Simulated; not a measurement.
# Se2Na4, PBE: a self-consistent calculation at fixed positions

Program: an electronic-structure code (development build), plane waves with its own PAW datasets. The cell is disordered. It was generated, and needn't be a real material.

## Input

Lengths are in Å, energies in eV and positions fractional. Keys for the starting density, mixing and convergence are left out.

```yaml
crystal:
  lattice:
    - [4.641039, 1.013391, 0.031197]
    - [0.047524, 6.230275, -0.611707]
    - [-1.136986, -0.824643, 5.75625]
  atoms:
    - { symbol: Se, position: [0.313917, 0.332791, 0.980366] }
    - { symbol: Se, position: [0.098529, 0.949506, 0.845943] }
    - { symbol: Na, position: [0.646729, 0.700607, 0.071493] }
    - { symbol: Na, position: [0.50756, 0.01382, 0.567308] }
    - { symbol: Na, position: [0.355005, 0.531279, 0.531282] }
    - { symbol: Na, position: [0.882006, 0.212476, 0.276386] }
kpoints:
  mp_grid: { grid: [4, 3, 3], shift: [0.5, 0.0, 0.0] }
magnetization:
  spin_polarized: false
scf:
  occupations: { method: fermi_dirac }
  lower_state_search: "off"
hamiltonian:
  pseudopotentials: { kind: paw }
  xc: pbe
basis:
  ecutwfc: 420
```

## Result

- Free energy: -16886.4767 eV per cell, -2814.4128 eV per atom (its zero depends on the PAW datasets)
- Energy extrapolated to zero smearing: -16886.4430 eV per cell
- Valence electrons: 68
- k-points at the start of the run: 18
- Spin: not polarised

Electrons near each atom are the smooth valence density's integral over a sphere (radii in Å: Se 1.40, Na 1.40). The spheres may overlap, only waves up to 11 Å⁻¹ are summed, and the values aren't ionic charges.

| Atom | Electrons |
|---|---|
| Se 1 | 14.89 |
| Se 2 | 14.91 |
| Na 3 | 8.23 |
| Na 4 | 8.28 |
| Na 5 | 8.26 |
| Na 6 | 8.26 |

Long-wave Fourier components of the smooth valence density, as its integral over the cell times exp(-iG·r), in electrons:

| h k l | d, Å | Re | Im |
|---|---|---|---|
| 0 1 0 | 5.988 | 6.05 | -7.26 |
| 0 0 1 | 5.678 | 13.2 | 7.10 |
| 0 1 -1 | 4.599 | 4.83 | -13.1 |
| 1 0 0 | 4.569 | -5.54 | -14.6 |
| 1 1 0 | 3.992 | 4.73 | 2.18 |
| 1 0 -1 | 3.893 | -8.73 | -6.59 |
| 1 1 -1 | 3.802 | 1.85 | -5.27 |
| 0 1 1 | 3.765 | -7.22 | 7.88 |
| 1 -1 0 | 3.355 | 17.7 | 6.25 |
| 1 0 1 | 3.299 | 21.3 | -4.72 |
| 0 2 0 | 2.994 | 4.63 | 5.35 |
| 1 1 1 | 2.907 | -9.40 | -0.47 |
| 1 -1 -1 | 2.904 | 10.7 | -12.8 |
| 0 2 -1 | 2.895 | -6.16 | -5.05 |

This state isn't known to be the ground state.
